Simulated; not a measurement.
# CeRbTe2, PBE: a self-consistent calculation at fixed positions

Program: an electronic-structure code (development build), plane waves with its own PAW datasets. The cell is strained, with displaced atoms. It was generated, and needn't be a real material.

## Input

Lengths are in Å, energies in eV and positions fractional. Keys for the starting density, mixing and convergence are left out.

```yaml
crystal:
  lattice:
    - [4.528752, 0.001164, 0.075805]
    - [-2.263368, 3.956826, -0.093134]
    - [-2.126416, 1.202769, 8.016833]
  atoms:
    - { symbol: Ce, position: [0.992783, 0.022301, 0.979961] }
    - { symbol: Rb, position: [0.413442, 0.443841, 0.521888] }
    - { symbol: Te, position: [0.293843, 0.747543, 0.804906] }
    - { symbol: Te, position: [0.785395, 0.327675, 0.214916] }
kpoints:
  mp_grid: { grid: [5, 5, 3], shift: [0.0, 0.5, 0.5] }
magnetization:
  spin_polarized: false
scf:
  occupations: { method: fermi_dirac }
  lower_state_search: "off"
hamiltonian:
  pseudopotentials: { kind: paw }
  xc: pbe
basis:
  ecutwfc: 420
```

## Result

- Free energy: -23807.5274 eV per cell, -5951.8818 eV per atom (its zero depends on the PAW datasets)
- Energy extrapolated to zero smearing: -23807.3683 eV per cell
- Valence electrons: 53
- k-points at the start of the run: 38
- Spin: not polarised

Electrons near each atom are the smooth valence density's integral over a sphere (radii in Å: Ce 1.40, Rb 1.40, Te 1.40). The spheres may overlap, only waves up to 11 Å⁻¹ are summed, and the values aren't ionic charges.

| Atom | Electrons |
|---|---|
| Ce 1 | 9.36 |
| Rb 2 | 7.50 |
| Te 3 | 14.35 |
| Te 4 | 14.20 |

Long-wave Fourier components of the smooth valence density, as its integral over the cell times exp(-iG·r), in electrons:

| h k l | d, Å | Re | Im |
|---|---|---|---|
| 0 0 1 | 8.067 | 10.6 | 1.78 |
| 0 0 2 | 4.034 | -7.75 | 2.64 |
| 0 1 0 | 3.922 | -4.30 | -1.46 |
| 1 0 0 | 3.890 | 1.18 | -2.37 |
| 1 -1 -1 | 3.850 | 1.16 | -1.36 |
| 1 -1 0 | 3.784 | -10.3 | 2.45 |
| 0 1 1 | 3.729 | -9.98 | 7.62 |
| 1 0 -1 | 3.722 | -10.9 | 6.86 |
| 0 1 -1 | 3.355 | 27.0 | -2.27 |
| 1 0 1 | 3.320 | 28.2 | -3.23 |
| 1 -1 -2 | 3.231 | 28.4 | 3.84 |
| 1 -1 1 | 3.116 | -10.0 | 2.04 |
| 1 0 -2 | 3.029 | -7.98 | -2.81 |
| 0 1 2 | 3.022 | -5.06 | 2.26 |

This state isn't known to be the ground state.
